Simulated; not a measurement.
# K3Au3Sb2, PBE: a self-consistent calculation at fixed positions

Program: an electronic-structure code (development build), plane waves with its own PAW datasets. The cell is strained, with displaced atoms. It was generated, and needn't be a real material.

## Input

Lengths are in Å, energies in eV and positions fractional. Keys for the starting density, mixing and convergence are left out.

```yaml
crystal:
  lattice:
    - [6.159446, 0.109812, 0.019304]
    - [-2.984623, 5.176248, 0.139074]
    - [-3.025681, 1.887571, 7.392515]
  atoms:
    - { symbol: K, position: [0.512432, 0.518348, 0.494725] }
    - { symbol: Au, position: [0.501659, 0.032575, 0.990203] }
    - { symbol: Au, position: [0.985092, 0.478343, 3.2e-05] }
    - { symbol: Au, position: [0.508396, 0.483907, 0.994946] }
    - { symbol: Sb, position: [0.236616, 0.739452, 0.75156] }
    - { symbol: Sb, position: [0.75864, 0.238634, 0.276092] }
    - { symbol: K, position: [0.079258, 0.917971, 0.232591] }
    - { symbol: K, position: [0.91434, 0.082477, 0.730677] }
kpoints:
  mp_grid: { grid: [4, 4, 3], shift: [0.5, 0.0, 0.5] }
magnetization:
  spin_polarized: false
scf:
  occupations: { method: fermi_dirac }
  lower_state_search: "off"
hamiltonian:
  pseudopotentials: { kind: paw }
  xc: pbe
basis:
  ecutwfc: 420
```

## Result

- Free energy: -57033.4682 eV per cell, -7129.1835 eV per atom (its zero depends on the PAW datasets)
- Energy extrapolated to zero smearing: -57033.4673 eV per cell
- Valence electrons: 114
- k-points at the start of the run: 24
- Spin: not polarised

Electrons near each atom are the smooth valence density's integral over a sphere (radii in Å: K 1.40, Au 1.40, Sb 1.40). The spheres may overlap, only waves up to 11 Å⁻¹ are summed, and the values aren't ionic charges.

| Atom | Electrons |
|---|---|
| K 1 | 7.81 |
| Au 2 | 17.89 |
| Au 3 | 17.96 |
| Au 4 | 17.96 |
| Sb 5 | 13.32 |
| Sb 6 | 13.31 |
| K 7 | 7.86 |
| K 8 | 7.86 |

Long-wave Fourier components of the smooth valence density, as its integral over the cell times exp(-iG·r), in electrons:

| h k l | d, Å | Re | Im |
|---|---|---|---|
| 0 0 1 | 7.344 | 42.3 | 1.51 |
| 1 0 0 | 5.274 | -9.14 | 3.35 |
| 1 -1 -1 | 5.109 | -10.9 | -5.52 |
| 0 1 0 | 5.020 | -10.6 | -6.17 |
| 0 1 1 | 4.824 | -26.0 | -5.77 |
| 1 0 -1 | 4.779 | -25.9 | 0.06 |
| 1 -1 0 | 4.676 | -25.2 | -3.01 |
| 1 0 1 | 3.916 | 7.07 | -1.80 |
| 1 -1 -2 | 3.835 | 6.59 | 0.28 |
| 0 1 -1 | 3.689 | 6.33 | -3.36 |
| 0 0 2 | 3.672 | 14.9 | 3.82 |
| 0 1 2 | 3.463 | -24.9 | -7.26 |
| 1 0 -2 | 3.358 | -25.8 | 7.52 |
| 1 -1 1 | 3.329 | -24.3 | -6.31 |

This state isn't known to be the ground state.
